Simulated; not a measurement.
# H6Cs2Be2Os, PBE: a self-consistent calculation at fixed positions

Program: an electronic-structure code (development build), plane waves with its own PAW datasets. The cell is a crystal's, with a point defect. It was generated, and needn't be a real material.

## Input

Lengths are in Å, energies in eV and positions fractional. Keys for the starting density, mixing and convergence are left out.

```yaml
crystal:
  lattice:
    - [5.103501, 0.012458, -0.006526]
    - [0.014509, 5.961737, -0.006285]
    - [-2.433049, -0.013817, 7.498042]
  atoms:
    - { symbol: H, position: [0.892661, 0.244174, 0.633224] }
    - { symbol: H, position: [0.069652, 0.727756, 0.336229] }
    - { symbol: Cs, position: [0.193431, 0.771023, 0.770686] }
    - { symbol: Cs, position: [0.792008, 0.258196, 0.222566] }
    - { symbol: H, position: [0.704968, 0.46777, 0.845176] }
    - { symbol: H, position: [0.275129, 0.946583, 0.166164] }
    - { symbol: H, position: [0.294182, 0.54363, 0.137969] }
    - { symbol: H, position: [0.678132, 0.048185, 0.827954] }
    - { symbol: Be, position: [0.750434, 0.250022, 0.73848] }
    - { symbol: Be, position: [0.210751, 0.765395, 0.227709] }
    - { symbol: Os, position: [0.602187, 0.750081, 0.344323] }
kpoints:
  mp_grid: { grid: [4, 3, 3], shift: [0.5, 0.5, 0.5] }
magnetization:
  spin_polarized: false
scf:
  occupations: { method: fermi_dirac }
  lower_state_search: "off"
hamiltonian:
  pseudopotentials: { kind: paw }
  xc: pbe
basis:
  ecutwfc: 420
```

## Result

- Free energy: -22999.6808 eV per cell, -2090.8801 eV per atom (its zero depends on the PAW datasets)
- Energy extrapolated to zero smearing: -22999.5610 eV per cell
- Valence electrons: 44
- k-points at the start of the run: 18
- Spin: not polarised

Electrons near each atom are the smooth valence density's integral over a sphere (radii in Å: H 0.66, Cs 1.40, Be 1.31, Os 1.40). The spheres may overlap, only waves up to 11 Å⁻¹ are summed, and the values aren't ionic charges.

| Atom | Electrons |
|---|---|
| H 1 | 0.75 |
| H 2 | 0.68 |
| Cs 3 | 6.69 |
| Cs 4 | 6.70 |
| H 5 | 0.64 |
| H 6 | 0.71 |
| H 7 | 0.59 |
| H 8 | 0.67 |
| Be 9 | 2.12 |
| Be 10 | 3.29 |
| Os 11 | 14.57 |

Long-wave Fourier components of the smooth valence density, as its integral over the cell times exp(-iG·r), in electrons:

| h k l | d, Å | Re | Im |
|---|---|---|---|
| 0 0 1 | 7.495 | -4.81 | -12.0 |
| 0 1 0 | 5.962 | 0.53 | 13.8 |
| 1 0 0 | 4.852 | -6.08 | 8.16 |
| 1 0 -1 | 4.809 | -5.99 | -12.7 |
| 0 1 -1 | 4.670 | -4.39 | -7.67 |
| 0 1 1 | 4.661 | 4.16 | -5.77 |
| 1 1 0 | 3.771 | 5.40 | -9.20 |
| 1 -1 0 | 3.756 | -5.29 | 7.42 |
| 1 1 -1 | 3.753 | 13.6 | -0.54 |
| 0 0 2 | 3.748 | -16.2 | 9.43 |
| 1 -1 -1 | 3.733 | -13.7 | -0.09 |
| 1 0 1 | 3.596 | 11.7 | 3.40 |
| 1 0 -2 | 3.544 | 6.21 | 5.69 |
| 0 1 -2 | 3.176 | 10.8 | -4.04 |

This state isn't known to be the ground state.
